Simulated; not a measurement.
# GdSb2, PBE: a self-consistent calculation at fixed positions

Program: an electronic-structure code (development build), plane waves with its own PAW datasets. The system is an isolated atom, molecule or cluster in a periodic box.

## Input

Lengths are in Å, energies in eV and positions fractional. Keys for the starting density, mixing and convergence are left out.

```yaml
crystal:
  lattice:
    - [13.155042, 0.0, 0.0]
    - [0.0, 13.552965, 0.0]
    - [0.0, 0.0, 12.23224]
  atoms:
    - { symbol: Gd, position: [0.427495926, 0.423109246, 0.573128138], spin: 7 }
    - { symbol: Sb, position: [0.396927581, 0.61472645, 0.466327559] }
    - { symbol: Sb, position: [0.603072419, 0.38527355, 0.426871862] }
kpoints:
  mp_grid: { grid: [1, 1, 1], shift: [0.0, 0.0, 0.0] }
magnetization:
  spin_polarized: true
scf:
  occupations: { method: fermi_dirac, width: 0.0148 }
hamiltonian:
  pseudopotentials: { kind: paw }
  xc: pbe
basis:
  ecutwfc: 420
```

## Result

- Free energy: -22296.6041 eV per cell, -7432.2014 eV per atom (its zero depends on the PAW datasets)
- Energy extrapolated to zero smearing: -22296.6040 eV per cell
- Valence electrons: 48
- k-points at the start of the run: 1
- Spin: collinear
- Total spin moment of the cell: about 8.0 μB

Electrons near each atom are the smooth valence density's integral over a sphere (radii in Å: Gd 1.40, Sb 1.40). The spheres may overlap, only waves up to 11 Å⁻¹ are summed, and the values aren't ionic charges. The spin moments are the program's own, from other spheres that don't overlap.

| Atom | Electrons | Spin moment, μB |
|---|---|---|
| Gd 1 | 15.72 | 6.96 |
| Sb 2 | 12.94 | 0.07 |
| Sb 3 | 12.93 | 0.22 |

Long-wave Fourier components of the smooth valence density, as its integral over the cell times exp(-iG·r), in electrons:

| h k l | d, Å | Re | Im |
|---|---|---|---|
| 0 1 0 | 13.553 | -37.2 | -7.77 |
| 1 0 0 | 13.155 | -38.7 | -7.37 |
| 0 0 1 | 12.232 | -42.5 | -2.22 |
| 1 1 0 | 9.440 | 38.2 | 13.2 |
| 1 -1 0 | 9.440 | 22.1 | -0.43 |
| 0 1 1 | 9.081 | 34.1 | 6.61 |
| 0 1 -1 | 9.081 | 31.9 | 5.36 |
| 1 0 1 | 8.958 | 39.4 | 8.02 |
| 1 0 -1 | 8.958 | 29.3 | 6.13 |
| 1 1 1 | 7.473 | -39.3 | -16.1 |
| 1 1 -1 | 7.473 | -28.8 | -6.58 |
| 1 -1 1 | 7.473 | -22.3 | 4.39 |
| 1 -1 -1 | 7.473 | -16.5 | -5.80 |
| 0 2 0 | 6.777 | 12.4 | 12.7 |

This state isn't known to be the ground state.
